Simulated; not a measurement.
# HCl, r2SCAN: a self-consistent calculation at fixed positions

Program: an electronic-structure code (development build), plane waves with its own PAW datasets. The cell is a known structure type with other elements put in, at an estimated volume. It was generated, and needn't be a real material.

## Input

Lengths are in Å, energies in eV and positions fractional. Keys for the starting density, mixing and convergence are left out.

```yaml
crystal:
  lattice:
    - [-2.610274, 2.650215, 0.0]
    - [2.610274, 0.0, 2.848981]
    - [2.610274, 2.650215, 0.0]
  atoms:
    - { symbol: H, position: [0.0, 0.0, 0.0] }
    - { symbol: Cl, position: [0.5, 0.0, 0.5] }
kpoints:
  mp_grid: { grid: [6, 6, 6], shift: [0.5, 0.5, 0.5] }
magnetization:
  spin_polarized: false
scf:
  occupations: { method: fermi_dirac, width: 0.0105 }
  lower_state_search: "off"
hamiltonian:
  pseudopotentials: { kind: paw }
  xc: r2scan
basis:
  ecutwfc: 500
```

## Result

- Free energy: -1097.2000 eV per cell, -548.6000 eV per atom (its zero depends on the PAW datasets)
- Energy extrapolated to zero smearing: -1097.2000 eV per cell
- Valence electrons: 8
- k-points at the start of the run: 42
- Spin: not polarised

Electrons near each atom are the smooth valence density's integral over a sphere (radii in Å: H 0.66, Cl 1.28). The spheres may overlap, only waves up to 11 Å⁻¹ are summed, and the values aren't ionic charges.

| Atom | Electrons |
|---|---|
| H 1 | 0.28 |
| Cl 2 | 5.96 |

Long-wave Fourier components of the smooth valence density, as its integral over the cell times exp(-iG·r), in electrons:

| h k l | d, Å | Re | Im |
|---|---|---|---|
| 0 0 1 | 3.115 | -3.21 | 0.00 |
| 0 1 1 | 3.115 | -3.21 | 0.00 |
| 1 0 0 | 3.115 | -3.21 | 0.00 |
| 1 -1 0 | 3.115 | -3.21 | 0.00 |
| 0 1 0 | 2.849 | 3.49 | 0.00 |
| 1 0 1 | 2.650 | 3.11 | 0.00 |
| 1 -1 -1 | 2.610 | 3.04 | 0.00 |
| 1 1 1 | 1.940 | 1.38 | 0.00 |
| 1 -1 1 | 1.940 | 1.38 | 0.00 |
| 1 0 -1 | 1.925 | 1.34 | 0.00 |
| 1 -2 -1 | 1.925 | 1.34 | 0.00 |
| 0 1 2 | 1.860 | 1.19 | 0.00 |
| 2 -1 0 | 1.860 | 1.19 | 0.00 |
| 0 1 -1 | 1.692 | -0.46 | 0.00 |

This state isn't known to be the ground state.
